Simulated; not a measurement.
# NdB6, PBE: a self-consistent calculation at fixed positions

Program: an electronic-structure code (development build), plane waves with its own PAW datasets. The cell matches entry 2311004 of the Crystallography Open Database, at 0.987 times its volume per atom.

## Input

Lengths are in Å, energies in eV and positions fractional. Keys for the starting density, mixing and convergence are left out.

```yaml
crystal:
  lattice:
    - [4.10976042, 0.0, 0.0]
    - [0.0, 4.10976042, 0.0]
    - [0.0, 0.0, 4.10976042]
  atoms:
    - { symbol: Nd, position: [0.0, 0.0, 0.0] }
    - { symbol: B, position: [0.207, 0.5, 0.5] }
    - { symbol: B, position: [0.5, 0.207, 0.5] }
    - { symbol: B, position: [0.793, 0.5, 0.5] }
    - { symbol: B, position: [0.5, 0.793, 0.5] }
    - { symbol: B, position: [0.5, 0.5, 0.207] }
    - { symbol: B, position: [0.5, 0.5, 0.793] }
kpoints:
  mp_grid: { grid: [5, 5, 5], shift: [0.5, 0.5, 0.5] }
magnetization:
  spin_polarized: true
scf:
  occupations: { method: fermi_dirac }
hamiltonian:
  pseudopotentials: { kind: paw }
  xc: pbe
basis:
  ecutwfc: 420
```

## Result

- Free energy: -8269.9714 eV per cell, -1181.4245 eV per atom (its zero depends on the PAW datasets)
- Energy extrapolated to zero smearing: -8269.9059 eV per cell
- Valence electrons: 32
- k-points at the start of the run: 63 (the crystal's symmetry wasn't imposed)
- Spin: collinear
- Total spin moment of the cell: about 3.4 μB

Electrons near each atom are the smooth valence density's integral over a sphere (radii in Å: Nd 1.40, B 1.15). The spheres may overlap, only waves up to 11 Å⁻¹ are summed, and the values aren't ionic charges. The spin moments are the program's own, from other spheres that don't overlap.

| Atom | Electrons | Spin moment, μB |
|---|---|---|
| Nd 1 | 11.53 | 3.33 |
| B 2 | 3.73 | 0.00 |
| B 3 | 3.73 | 0.00 |
| B 4 | 3.73 | 0.00 |
| B 5 | 3.73 | 0.00 |
| B 6 | 3.73 | 0.00 |
| B 7 | 3.73 | 0.00 |

Long-wave Fourier components of the smooth valence density, as its integral over the cell times exp(-iG·r), in electrons:

| h k l | d, Å | Re | Im |
|---|---|---|---|
| 0 0 1 | 4.110 | 1.94 | 0.00 |
| 0 1 0 | 4.110 | 1.94 | 0.00 |
| 1 0 0 | 4.110 | 1.94 | 0.00 |
| 0 1 1 | 2.906 | 7.60 | 0.00 |
| 0 1 -1 | 2.906 | 7.60 | 0.00 |
| 1 0 1 | 2.906 | 7.60 | 0.00 |
| 1 0 -1 | 2.906 | 7.60 | 0.00 |
| 1 1 0 | 2.906 | 7.60 | 0.00 |
| 1 -1 0 | 2.906 | 7.60 | 0.00 |
| 1 1 1 | 2.373 | 6.20 | 0.00 |
| 1 1 -1 | 2.373 | 6.20 | 0.00 |
| 1 -1 1 | 2.373 | 6.20 | 0.00 |
| 1 -1 -1 | 2.373 | 6.20 | 0.00 |
| 0 0 2 | 2.055 | 4.85 | 0.00 |

This state isn't known to be the ground state. An open f shell has many self-consistent states, and a run often ends in a higher one.
